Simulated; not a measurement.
# Ti6S6, PBE: a self-consistent calculation at fixed positions

Program: an electronic-structure code (development build), plane waves with its own PAW datasets. The cell is a slab in vacuum. It was generated, and needn't be a real material.

## Input

Lengths are in Å, energies in eV and positions fractional. Keys for the starting density, mixing and convergence are left out.

```yaml
crystal:
  lattice:
    - [3.268766, 0.0, 0.0]
    - [-1.684531, 2.917747, 0.0]
    - [0.0, 0.0, 35.25549967]
  atoms:
    - { symbol: Ti, position: [0.015141, 0.019363, 0.24109714] }
    - { symbol: Ti, position: [0.935471, 0.085908, 0.43146391] }
    - { symbol: Ti, position: [0.876971, 0.149351, 0.61768641] }
    - { symbol: Ti, position: [0.990885, 0.057465, 0.33509996] }
    - { symbol: Ti, position: [0.942134, 0.154038, 0.52255369] }
    - { symbol: Ti, position: [0.892721, 0.215847, 0.71082826] }
    - { symbol: S, position: [0.649978, 0.347338, 0.28763244] }
    - { symbol: S, position: [0.550861, 0.399485, 0.47836447] }
    - { symbol: S, position: [0.578425, 0.525771, 0.66560046] }
    - { symbol: S, position: [0.296106, 0.734537, 0.37962233] }
    - { symbol: S, position: [0.253221, 0.836078, 0.57061425] }
    - { symbol: S, position: [0.207598, 0.91558, 0.75890286] }
kpoints:
  mp_grid: { grid: [6, 6, 1], shift: [0.0, 0.5, 0.0] }
magnetization:
  spin_polarized: false
scf:
  occupations: { method: fermi_dirac }
  lower_state_search: "off"
hamiltonian:
  pseudopotentials: { kind: paw }
  xc: pbe
efield:
  axis: 3
  dipole_correction: true
  amplitude: 0.283
basis:
  ecutwfc: 420
```

## Result

- Free energy: -20424.2372 eV per cell, -1702.0198 eV per atom (its zero depends on the PAW datasets)
- Energy extrapolated to zero smearing: -20424.0510 eV per cell
- Valence electrons: 108
- k-points at the start of the run: 18
- Spin: not polarised

Electrons near each atom are the smooth valence density's integral over a sphere (radii in Å: Ti 1.40, S 1.32). The spheres may overlap, only waves up to 11 Å⁻¹ are summed, and the values aren't ionic charges.

| Atom | Electrons |
|---|---|
| Ti 1 | 10.69 |
| Ti 2 | 10.90 |
| Ti 3 | 10.97 |
| Ti 4 | 11.04 |
| Ti 5 | 11.08 |
| Ti 6 | 10.96 |
| S 7 | 5.55 |
| S 8 | 5.63 |
| S 9 | 5.58 |
| S 10 | 5.53 |
| S 11 | 5.54 |
| S 12 | 5.19 |

Long-wave Fourier components of the smooth valence density, as its integral over the cell times exp(-iG·r), in electrons:

| h k l | d, Å | Re | Im |
|---|---|---|---|
| 0 0 1 | 35.255 | -59.5 | -2.93 |
| 0 0 2 | 17.628 | -11.9 | -1.54 |
| 0 0 3 | 11.752 | 16.1 | 3.06 |
| 0 0 4 | 8.814 | 11.6 | 2.44 |
| 0 0 5 | 7.051 | -7.66 | -2.37 |
| 0 0 6 | 5.876 | -7.45 | -3.52 |
| 0 0 7 | 5.037 | 0.16 | 0.14 |
| 0 0 8 | 4.407 | 7.38 | 8.03 |
| 0 0 9 | 3.917 | 1.94 | 0.85 |
| 0 0 10 | 3.526 | -5.55 | -22.6 |
| 0 0 11 | 3.205 | -3.07 | 27.1 |
| 0 0 12 | 2.938 | 3.07 | -9.04 |
| 0 1 0 | 2.918 | 26.8 | -22.9 |
| 0 1 1 | 2.908 | -9.44 | 6.47 |

This state isn't known to be the ground state.
